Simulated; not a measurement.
# OTa, PBE: a self-consistent calculation at fixed positions

Program: an electronic-structure code (development build), plane waves with its own PAW datasets. The cell matches entry 1538733 of the Crystallography Open Database, at 1.048 times its volume per atom.

## Input

Lengths are in Å, energies in eV and positions fractional. Keys for the starting density, mixing and convergence are left out.

```yaml
crystal:
  lattice:
    - [0.0, 2.22415, 2.22415]
    - [2.22415, 0.0, 2.22415]
    - [2.22415, 2.22415, 0.0]
  atoms:
    - { symbol: O, position: [0.0, 0.0, 0.0] }
    - { symbol: Ta, position: [0.5, 0.5, 0.5] }
kpoints:
  mp_grid: { grid: [7, 7, 7], shift: [0.0, 0.0, 0.0] }
magnetization:
  spin_polarized: false
scf:
  occupations: { method: fermi_dirac }
  lower_state_search: "off"
hamiltonian:
  pseudopotentials: { kind: paw }
  xc: pbe
basis:
  ecutwfc: 420
```

## Result

- Free energy: -10498.8896 eV per cell, -5249.4448 eV per atom (its zero depends on the PAW datasets)
- Energy extrapolated to zero smearing: -10498.8543 eV per cell
- Valence electrons: 19
- k-points at the start of the run: 20
- Spin: not polarised

Electrons near each atom are the smooth valence density's integral over a sphere (radii in Å: O 0.95, Ta 1.40). The spheres may overlap, only waves up to 11 Å⁻¹ are summed, and the values aren't ionic charges.

| Atom | Electrons |
|---|---|
| O 1 | 5.80 |
| Ta 2 | 11.47 |

Long-wave Fourier components of the smooth valence density, as its integral over the cell times exp(-iG·r), in electrons:

| h k l | d, Å | Re | Im |
|---|---|---|---|
| 0 1 0 | 2.568 | -1.47 | 0.00 |
| 1 0 0 | 2.568 | -1.47 | 0.00 |
| 1 1 1 | 2.568 | -1.47 | 0.00 |
| 0 0 1 | 2.568 | -1.47 | 0.00 |
| 0 1 1 | 2.224 | 7.61 | 0.00 |
| 1 0 1 | 2.224 | 7.61 | 0.00 |
| 1 1 0 | 2.224 | 7.61 | 0.00 |
| 1 -1 0 | 1.573 | 3.90 | 0.00 |
| 1 2 1 | 1.573 | 3.90 | 0.00 |
| 2 1 1 | 1.573 | 3.90 | 0.00 |
| 0 1 -1 | 1.573 | 3.90 | 0.00 |
| 1 0 -1 | 1.573 | 3.90 | 0.00 |
| 1 1 2 | 1.573 | 3.90 | 0.00 |
| 0 1 2 | 1.341 | 0.46 | 0.00 |

This state isn't known to be the ground state.
